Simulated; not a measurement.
# Au2SnLu, r2SCAN: a self-consistent calculation at fixed positions

Program: an electronic-structure code (development build), plane waves with its own PAW datasets. The cell is disordered. It was generated, and needn't be a real material.

## Input

Lengths are in Å, energies in eV and positions fractional. Keys for the starting density, mixing and convergence are left out.

```yaml
crystal:
  lattice:
    - [4.084261, -0.321165, 0.205387]
    - [-0.288104, 4.306051, -0.21774]
    - [0.446238, 0.407702, 4.872048]
  atoms:
    - { symbol: Au, position: [0.239871, 0.497814, 0.642721] }
    - { symbol: Au, position: [0.801537, 0.88396, 0.636574] }
    - { symbol: Sn, position: [0.2685, 0.00086, 0.960849] }
    - { symbol: Lu, position: [0.786922, 0.38549, 0.224459] }
kpoints:
  mp_grid: { grid: [5, 4, 4], shift: [0.5, 0.0, 0.5] }
magnetization:
  spin_polarized: false
scf:
  occupations: { method: fermi_dirac }
  lower_state_search: "off"
hamiltonian:
  pseudopotentials: { kind: paw }
  xc: r2scan
basis:
  ecutwfc: 500
```

## Result

- Free energy: -47110.2511 eV per cell, -11777.5628 eV per atom (its zero depends on the PAW datasets)
- Energy extrapolated to zero smearing: -47110.2096 eV per cell
- Valence electrons: 77
- k-points at the start of the run: 40
- Spin: not polarised

Electrons near each atom are the smooth valence density's integral over a sphere (radii in Å: Au 1.40, Sn 1.40, Lu 1.40). The spheres may overlap, only waves up to 11 Å⁻¹ are summed, and the values aren't ionic charges.

| Atom | Electrons |
|---|---|
| Au 1 | 18.11 |
| Au 2 | 18.11 |
| Sn 3 | 12.54 |
| Lu 4 | 22.85 |

Long-wave Fourier components of the smooth valence density, as its integral over the cell times exp(-iG·r), in electrons:

| h k l | d, Å | Re | Im |
|---|---|---|---|
| 0 0 1 | 4.860 | -5.94 | 5.88 |
| 0 1 0 | 4.269 | -8.52 | -3.74 |
| 1 0 0 | 4.018 | 8.87 | 8.47 |
| 1 0 1 | 3.333 | 16.8 | -6.41 |
| 0 1 1 | 3.285 | -9.80 | 5.37 |
| 1 -1 0 | 3.177 | -5.25 | -0.37 |
| 0 1 -1 | 3.135 | 25.2 | -19.5 |
| 1 0 -1 | 2.905 | -21.8 | -4.27 |
| 1 -1 1 | 2.755 | -28.7 | 0.50 |
| 1 1 0 | 2.727 | 1.55 | -1.16 |
| 1 -1 -1 | 2.572 | 10.6 | -36.2 |
| 1 1 1 | 2.515 | -22.8 | -31.4 |
| 0 0 2 | 2.430 | -11.7 | -19.9 |
| 1 1 -1 | 2.261 | 26.3 | -8.40 |

This state isn't known to be the ground state.
